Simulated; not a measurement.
# Ir6Mo2, HSE06: a self-consistent calculation at fixed positions

Program: an electronic-structure code (development build), plane waves with its own PAW datasets. The cell is a known structure type with other elements put in, then strained and with its atoms displaced. It was generated, and needn't be a real material.

## Input

Lengths are in Å, energies in eV and positions fractional. Keys for the starting density, mixing and convergence are left out.

```yaml
crystal:
  lattice:
    - [2.783936, 4.728702, 0.126963]
    - [-2.778518, 4.725574, -0.046525]
    - [0.139604, 0.037371, 4.474719]
  atoms:
    - { symbol: Ir, position: [0.813027, 0.85809, 0.264009] }
    - { symbol: Ir, position: [0.128572, 0.698834, 0.796191] }
    - { symbol: Ir, position: [0.346294, 0.799231, 0.239301] }
    - { symbol: Ir, position: [0.177523, 0.130053, 0.72833] }
    - { symbol: Ir, position: [0.850528, 0.346262, 0.190076] }
    - { symbol: Ir, position: [0.676519, 0.189727, 0.688606] }
    - { symbol: Mo, position: [0.323008, 0.317037, 0.203718] }
    - { symbol: Mo, position: [0.657581, 0.692693, 0.720663] }
kpoints:
  mp_grid: { grid: [2, 2, 2], shift: [0, 0, 0] }
magnetization:
  spin_polarized: false
scf:
  occupations: { method: fermi_dirac }
hamiltonian:
  pseudopotentials: { kind: paw }
  xc: hse06
basis:
  ecutwfc: 420
```

## Result

The hybrid ran on the mesh above. Its free energy and density were then corrected to a 4×4×4 mesh, by adding the change that a PBE run showed between the two meshes.

- Free energy: -81538.2410 eV per cell, -10192.2801 eV per atom (its zero depends on the PAW datasets)
- Valence electrons: 130
- k-points at the start of the run: 8
- Spin: not polarised

Electrons near each atom are the smooth valence density's integral over a sphere (radii in Å: Ir 1.40, Mo 1.40). The spheres may overlap, only waves up to 11 Å⁻¹ are summed, and the values aren't ionic charges.

| Atom | Electrons |
|---|---|
| Ir 1 | 16.40 |
| Ir 2 | 16.31 |
| Ir 3 | 16.29 |
| Ir 4 | 16.34 |
| Ir 5 | 16.28 |
| Ir 6 | 16.27 |
| Mo 7 | 12.74 |
| Mo 8 | 12.87 |

Long-wave Fourier components of the smooth valence density, as its integral over the cell times exp(-iG·r), in electrons:

| h k l | d, Å | Re | Im |
|---|---|---|---|
| 1 0 0 | 4.790 | 4.11 | 1.83 |
| 0 1 0 | 4.788 | 6.74 | 2.96 |
| 1 1 0 | 4.727 | 3.61 | -2.64 |
| 0 0 1 | 4.468 | 2.68 | -0.35 |
| 1 0 1 | 3.373 | 8.07 | -3.91 |
| 0 1 -1 | 3.343 | -9.35 | -3.03 |
| 1 1 1 | 3.274 | -1.54 | 2.21 |
| 1 1 -1 | 3.220 | 3.18 | -4.16 |
| 0 1 1 | 3.195 | -3.79 | 4.54 |
| 1 0 -1 | 3.170 | 1.31 | -8.48 |
| 1 -1 0 | 2.777 | -3.95 | -0.59 |
| 2 1 0 | 2.741 | -4.78 | 1.25 |
| 1 2 0 | 2.740 | -4.55 | 2.07 |
| 1 -1 1 | 2.427 | 5.69 | 0.02 |

This state isn't known to be the ground state.
